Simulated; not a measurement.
# CuCd2P2O8, r2SCAN: a self-consistent calculation at fixed positions

Program: an electronic-structure code (development build), plane waves with its own PAW datasets. The cell is a slab in vacuum. It was generated, and needn't be a real material.

## Input

Lengths are in Å, energies in eV and positions fractional. Keys for the starting density, mixing and convergence are left out.

```yaml
crystal:
  lattice:
    - [5.659709, 0.0, 0.0]
    - [1.664043, -4.555735, 0.0]
    - [0.0, 0.0, 23.10469948]
  atoms:
    - { symbol: Cu, position: [0.039971, 0.976023, 0.41418284] }
    - { symbol: Cd, position: [0.453324, 0.255233, 0.49881589] }
    - { symbol: Cd, position: [0.011928, 0.666457, 0.60734243] }
    - { symbol: P, position: [0.6336, 0.342861, 0.63210948] }
    - { symbol: P, position: [0.821, 0.625553, 0.47540557] }
    - { symbol: O, position: [0.566474, 0.80793, 0.50665375] }
    - { symbol: O, position: [0.88658, 0.151478, 0.60577115] }
    - { symbol: O, position: [0.812327, 0.314807, 0.45731001] }
    - { symbol: O, position: [0.288871, 0.737304, 0.36789052] }
    - { symbol: O, position: [0.319551, 0.209345, 0.41407314] }
    - { symbol: O, position: [0.829709, 0.779507, 0.41465794] }
    - { symbol: O, position: [0.424245, 0.33737, 0.5968734] }
    - { symbol: O, position: [0.049265, 0.608103, 0.50312966] }
kpoints:
  mp_grid: { grid: [4, 4, 1], shift: [0.0, 0.0, 0.0] }
magnetization:
  spin_polarized: false
scf:
  occupations: { method: methfessel_paxton, width: 0.048 }
  lower_state_search: "off"
hamiltonian:
  pseudopotentials: { kind: paw }
  xc: r2scan
efield:
  axis: 3
  dipole_correction: true
basis:
  ecutwfc: 500
```

## Result

- Free energy: -29224.6313 eV per cell, -2248.0486 eV per atom (its zero depends on the PAW datasets)
- Energy extrapolated to zero smearing: -29224.6302 eV per cell
- Valence electrons: 117
- k-points at the start of the run: 10
- Spin: not polarised

Electrons near each atom are the smooth valence density's integral over a sphere (radii in Å: Cu 1.40, Cd 1.40, P 1.39, O 0.95). The spheres may overlap, only waves up to 11 Å⁻¹ are summed, and the values aren't ionic charges.

| Atom | Electrons |
|---|---|
| Cu 1 | 19.15 |
| Cd 2 | 18.77 |
| Cd 3 | 18.52 |
| P 4 | 7.33 |
| P 5 | 9.75 |
| O 6 | 5.87 |
| O 7 | 5.83 |
| O 8 | 5.87 |
| O 9 | 5.26 |
| O 10 | 5.32 |
| O 11 | 5.86 |
| O 12 | 5.96 |
| O 13 | 6.04 |

Long-wave Fourier components of the smooth valence density, as the integral over the cell of the density times exp(-iG·r), in electrons:

| h k l | d, Å | Re | Im |
|---|---|---|---|
| 0 0 1 | 23.105 | -101 | 0.60 |
| 0 0 2 | 11.552 | 61.6 | 2.01 |
| 0 0 3 | 7.702 | -16.5 | -8.33 |
| 0 0 4 | 5.776 | -15.5 | 15.7 |
| 1 0 0 | 5.316 | 16.8 | -3.59 |
| 1 0 1 | 5.181 | -18.1 | 2.80 |
| 1 0 -1 | 5.181 | -5.43 | 1.98 |
| 1 0 2 | 4.829 | 6.42 | 1.54 |
| 1 0 -2 | 4.829 | -9.62 | -0.38 |
| 0 0 5 | 4.621 | 25.0 | -20.3 |
| 0 1 0 | 4.556 | 1.62 | -0.23 |
| 0 1 1 | 4.470 | 0.55 | -11.7 |
| 0 1 -1 | 4.470 | -3.57 | 17.0 |
| 1 0 3 | 4.375 | 14.5 | -8.38 |

This state isn't known to be the ground state.
